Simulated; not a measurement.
# CdN3O6Cs, r2SCAN: a self-consistent calculation at fixed positions

Program: an electronic-structure code (development build), plane waves with its own PAW datasets. The cell is a known structure type with other elements put in, then strained and with its atoms displaced. It was generated, and needn't be a real material.

## Input

Lengths are in Å, energies in eV and positions fractional. Keys for the starting density, mixing and convergence are left out.

```yaml
crystal:
  lattice:
    - [3.891668, 2.216869, 3.113117]
    - [-3.996661, 2.305897, 3.179522]
    - [0.024604, -4.324797, 3.004688]
  atoms:
    - { symbol: Cd, position: [0.004333, 0.002174, 0.012715] }
    - { symbol: "N", position: [0.022491, 0.078331, 0.467799] }
    - { symbol: "N", position: [0.459615, 0.026262, 0.082097] }
    - { symbol: "N", position: [0.074636, 0.441409, 0.01322] }
    - { symbol: O, position: [0.826175, 0.075504, 0.584054] }
    - { symbol: O, position: [0.600949, 0.846784, 0.049164] }
    - { symbol: O, position: [0.044388, 0.5974, 0.838689] }
    - { symbol: O, position: [0.246709, 0.067339, 0.589777] }
    - { symbol: O, position: [0.597404, 0.240136, 0.072492] }
    - { symbol: O, position: [0.062479, 0.580095, 0.230006] }
    - { symbol: Cs, position: [0.540395, 0.548517, 0.534877] }
kpoints:
  mp_grid: { grid: [4, 3, 4], shift: [0.5, 0.0, 0.5] }
magnetization:
  spin_polarized: false
scf:
  occupations: { method: fermi_dirac }
  lower_state_search: "off"
hamiltonian:
  pseudopotentials: { kind: paw }
  xc: r2scan
basis:
  ecutwfc: 500
```

## Result

- Free energy: -18510.3261 eV per cell, -1682.7569 eV per atom (its zero depends on the PAW datasets)
- Energy extrapolated to zero smearing: -18510.3261 eV per cell
- Valence electrons: 80
- k-points at the start of the run: 24
- Spin: not polarised

Electrons near each atom are the smooth valence density's integral over a sphere (radii in Å: Cd 1.40, N 1.02, O 0.95, Cs 1.40). The spheres may overlap, only waves up to 11 Å⁻¹ are summed, and the values aren't ionic charges.

| Atom | Electrons |
|---|---|
| Cd 1 | 18.49 |
| N 2 | 5.68 |
| N 3 | 5.42 |
| N 4 | 5.49 |
| O 5 | 5.97 |
| O 6 | 5.88 |
| O 7 | 5.89 |
| O 8 | 5.71 |
| O 9 | 5.68 |
| O 10 | 5.74 |
| Cs 11 | 6.70 |

Long-wave Fourier components of the smooth valence density, as its integral over the cell times exp(-iG·r), in electrons:

| h k l | d, Å | Re | Im |
|---|---|---|---|
| 0 1 0 | 5.602 | 19.4 | -2.63 |
| 1 0 0 | 5.454 | 19.2 | -0.45 |
| 0 0 1 | 5.265 | 19.2 | -2.62 |
| 1 -1 0 | 3.943 | 7.24 | 1.84 |
| 1 1 0 | 3.873 | 8.61 | 3.45 |
| 0 1 -1 | 3.871 | 8.71 | 3.03 |
| 0 1 1 | 3.803 | 8.84 | 3.34 |
| 1 0 -1 | 3.798 | 8.82 | -0.84 |
| 1 0 1 | 3.778 | 10.5 | 3.55 |
| 1 -1 1 | 3.169 | -3.45 | 3.26 |
| 1 1 -1 | 3.144 | -5.07 | 6.26 |
| 1 -1 -1 | 3.143 | -3.77 | -3.93 |
| 1 1 1 | 3.097 | -0.16 | 10.6 |
| 0 2 0 | 2.801 | 24.5 | -13.8 |

This state isn't known to be the ground state.
